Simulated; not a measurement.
# ZrCl, a composed functional: a self-consistent calculation at fixed positions

Program: an electronic-structure code (development build), plane waves with its own PAW datasets. The system is an isolated atom, molecule or cluster in a periodic box.

## Input

Lengths are in Å, energies in eV and positions fractional. Keys for the starting density, mixing and convergence are left out.

```yaml
crystal:
  lattice:
    - [13.824015, 0.0, 0.0]
    - [0.0, 12.878953, 0.0]
    - [0.0, 0.0, 9.506943]
  atoms:
    - { symbol: Zr, position: [0.531698, 0.53674, 0.034712] }
    - { symbol: Cl, position: [0.667061, 0.381864, 0.093661] }
kpoints:
  mp_grid: { grid: [1, 1, 1], shift: [0.0, 0.0, 0.0] }
magnetization:
  spin_polarized: false
scf:
  occupations: { method: fermi_dirac, width: 0.0139 }
  lower_state_search: "off"
hamiltonian:
  pseudopotentials: { kind: paw }
  xc: { exchange: r2scan, correlation: pbe }
basis:
  ecutwfc: 500
```

## Result

- Free energy: -5273.6693 eV per cell, -2636.8347 eV per atom (its zero depends on the PAW datasets)
- Energy extrapolated to zero smearing: -5273.6597 eV per cell
- Valence electrons: 19
- k-points at the start of the run: 1
- Spin: not polarised

Electrons near each atom are the smooth valence density's integral over a sphere (radii in Å: Zr 1.40, Cl 1.28). The spheres may overlap, only waves up to 11 Å⁻¹ are summed, and the values aren't ionic charges.

| Atom | Electrons |
|---|---|
| Zr 1 | 9.61 |
| Cl 2 | 6.14 |

Long-wave Fourier components of the smooth valence density, as its integral over the cell times exp(-iG·r), in electrons:

| h k l | d, Å | Re | Im |
|---|---|---|---|
| 1 0 0 | 13.824 | -14.5 | 8.43 |
| 0 1 0 | 12.879 | -16.0 | -2.32 |
| 0 0 1 | 9.507 | 16.0 | -6.11 |
| 1 1 0 | 9.423 | 16.1 | -6.44 |
| 1 -1 0 | 9.423 | 9.28 | -6.46 |
| 1 0 1 | 7.833 | -8.85 | 10.8 |
| 1 0 -1 | 7.833 | -16.0 | 2.76 |
| 0 1 1 | 7.649 | -15.6 | 3.33 |
| 0 1 -1 | 7.649 | -11.7 | -6.35 |
| 2 0 0 | 6.912 | 5.89 | -9.50 |
| 1 1 1 | 6.693 | 11.6 | -10.8 |
| 1 1 -1 | 6.693 | 15.5 | -0.23 |
| 1 -1 1 | 6.693 | 5.14 | -6.38 |
| 1 -1 -1 | 6.693 | 11.8 | -3.59 |

This state isn't known to be the ground state.
